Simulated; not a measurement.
# Sr2PdCl3, a composed functional: a self-consistent calculation at fixed positions

Program: an electronic-structure code (development build), plane waves with its own PAW datasets. The cell is a known structure type with other elements put in, at an estimated volume. It was generated, and needn't be a real material.

## Input

Lengths are in Å, energies in eV and positions fractional. Keys for the starting density, mixing and convergence are left out.

```yaml
crystal:
  lattice:
    - [0.0, 4.113262, 0.0]
    - [4.607689, 0.0, 0.0]
    - [2.303845, 2.056631, -7.451225]
  atoms:
    - { symbol: Sr, position: [0.355, 0.355, 0.29], spin: 0.0 }
    - { symbol: Sr, position: [0.645, 0.645, 0.71], spin: 0.0 }
    - { symbol: Pd, position: [0.0, 0.0, 0.0], spin: 1.0 }
    - { symbol: Cl, position: [0.0, 0.5, 0.0], spin: 0.0 }
    - { symbol: Cl, position: [0.16, 0.16, 0.68], spin: 0.0 }
    - { symbol: Cl, position: [0.84, 0.84, 0.32], spin: 0.0 }
kpoints:
  mp_grid: { grid: [3, 2, 1], shift: [0, 0, 0] }
magnetization:
  spin_polarized: true
scf:
  occupations: { method: fermi_dirac }
hamiltonian:
  pseudopotentials: { kind: paw }
  xc: { preset: r2scan0, exx: 0.188 }
basis:
  ecutwfc: 500
```

## Result

The hybrid ran on the mesh above. Its free energy and density were then corrected to a 5×4×3 mesh, by adding the change that an r2SCAN run showed between the two meshes.

- Free energy: -17353.9758 eV per cell, -2892.3293 eV per atom (its zero depends on the PAW datasets)
- Valence electrons: 59
- k-points at the start of the run: 4
- Spin: collinear
- Total spin moment of the cell: about 0.7 μB

Electrons near each atom are the smooth valence density's integral over a sphere (radii in Å: Sr 1.40, Pd 1.40, Cl 1.28). The spheres may overlap, only waves up to 11 Å⁻¹ are summed, and the values aren't ionic charges. The spin moments are the program's own, from other spheres that don't overlap.

| Atom | Electrons | Spin moment, μB |
|---|---|---|
| Sr 1 | 8.00 | 0.06 |
| Sr 2 | 8.00 | 0.06 |
| Pd 3 | 17.67 | 0.05 |
| Cl 4 | 6.51 | 0.02 |
| Cl 5 | 6.35 | 0.00 |
| Cl 6 | 6.35 | 0.00 |

Long-wave Fourier components of the smooth valence density, as its integral over the cell times exp(-iG·r), in electrons:

| h k l | d, Å | Re | Im |
|---|---|---|---|
| 0 0 1 | 7.451 | 13.5 | 0.00 |
| 0 1 0 | 4.402 | 7.14 | 0.00 |
| 0 1 1 | 4.402 | 7.14 | 0.00 |
| 1 0 0 | 3.965 | 16.3 | 0.00 |
| 1 0 1 | 3.965 | 16.3 | 0.00 |
| 0 0 2 | 3.726 | 2.50 | 0.00 |
| 0 1 2 | 3.378 | 10.3 | 0.00 |
| 0 1 -1 | 3.378 | 10.3 | 0.00 |
| 1 0 2 | 3.168 | 17.4 | 0.00 |
| 1 0 -1 | 3.168 | 17.4 | 0.00 |
| 1 1 1 | 3.068 | 25.0 | 0.00 |
| 1 -1 0 | 3.068 | 25.0 | 0.00 |
| 1 1 0 | 2.837 | 2.97 | 0.00 |
| 1 1 2 | 2.837 | 2.97 | 0.00 |

This state isn't known to be the ground state.
